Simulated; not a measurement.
# Ag3Dy3Si3, r2SCAN: a self-consistent calculation at fixed positions

Program: an electronic-structure code (development build), plane waves with its own PAW datasets. The cell is a known structure type with other elements put in, at an estimated volume. It was generated, and needn't be a real material.

## Input

Lengths are in Å, energies in eV and positions fractional. Keys for the starting density, mixing and convergence are left out.

```yaml
crystal:
  lattice:
    - [3.545305, 6.140644, 0.0]
    - [-3.545305, 6.140644, 0.0]
    - [0.0, 0.0, 4.191972]
  atoms:
    - { symbol: Ag, position: [0.3333, 0.3334, 0.5] }
    - { symbol: Ag, position: [0.6667, 0.6666, 0.5] }
    - { symbol: Ag, position: [0.0, 0.0, 0.0] }
    - { symbol: Dy, position: [0.5845, 0.4155, 0.0] }
    - { symbol: Dy, position: [0.4155, 0.0, 0.0] }
    - { symbol: Dy, position: [0.0, 0.5845, 0.0] }
    - { symbol: Si, position: [0.2471, 0.7529, 0.5] }
    - { symbol: Si, position: [0.7529, 0.0, 0.5] }
    - { symbol: Si, position: [0.0, 0.2471, 0.5] }
kpoints:
  mp_grid: { grid: [3, 3, 4], shift: [0.0, 0.0, 0.5] }
magnetization:
  spin_polarized: false
scf:
  occupations: { method: fermi_dirac }
  lower_state_search: standard
hamiltonian:
  pseudopotentials: { kind: paw }
  xc: r2scan
basis:
  ecutwfc: 500
```

## Result

- Free energy: -56572.3350 eV per cell, -6285.8150 eV per atom (its zero depends on the PAW datasets)
- Energy extrapolated to zero smearing: -56571.8516 eV per cell
- Valence electrons: 129
- k-points at the start of the run: 18 (the crystal's symmetry wasn't imposed)
- Spin: not polarised

Electrons near each atom are the smooth valence density's integral over a sphere (radii in Å: Ag 1.40, Dy 1.40, Si 1.40). The spheres may overlap, only waves up to 11 Å⁻¹ are summed, and the values aren't ionic charges.

| Atom | Electrons |
|---|---|
| Ag 1 | 18.32 |
| Ag 2 | 18.32 |
| Ag 3 | 18.28 |
| Dy 4 | 17.86 |
| Dy 5 | 17.86 |
| Dy 6 | 17.86 |
| Si 7 | 3.18 |
| Si 8 | 3.18 |
| Si 9 | 3.18 |

Long-wave Fourier components of the smooth valence density, as its integral over the cell times exp(-iG·r), in electrons:

| h k l | d, Å | Re | Im |
|---|---|---|---|
| 0 1 0 | 6.141 | -9.60 | 0.00 |
| 1 0 0 | 6.141 | -9.58 | 0.00 |
| 1 1 0 | 6.141 | -9.58 | 0.00 |
| 0 0 1 | 4.192 | 24.4 | 0.00 |
| 1 -1 0 | 3.545 | 23.2 | -23.3 |
| 1 2 0 | 3.545 | 23.2 | -23.3 |
| 2 1 0 | 3.545 | 23.2 | 23.3 |
| 0 1 1 | 3.462 | 16.2 | 0.00 |
| 0 1 -1 | 3.462 | 16.2 | 0.00 |
| 1 0 1 | 3.462 | 16.1 | 0.00 |
| 1 0 -1 | 3.462 | 16.1 | 0.00 |
| 1 1 1 | 3.462 | 16.1 | 0.00 |
| 1 1 -1 | 3.462 | 16.1 | 0.00 |
| 0 2 0 | 3.070 | 24.1 | 0.00 |

This state isn't known to be the ground state.
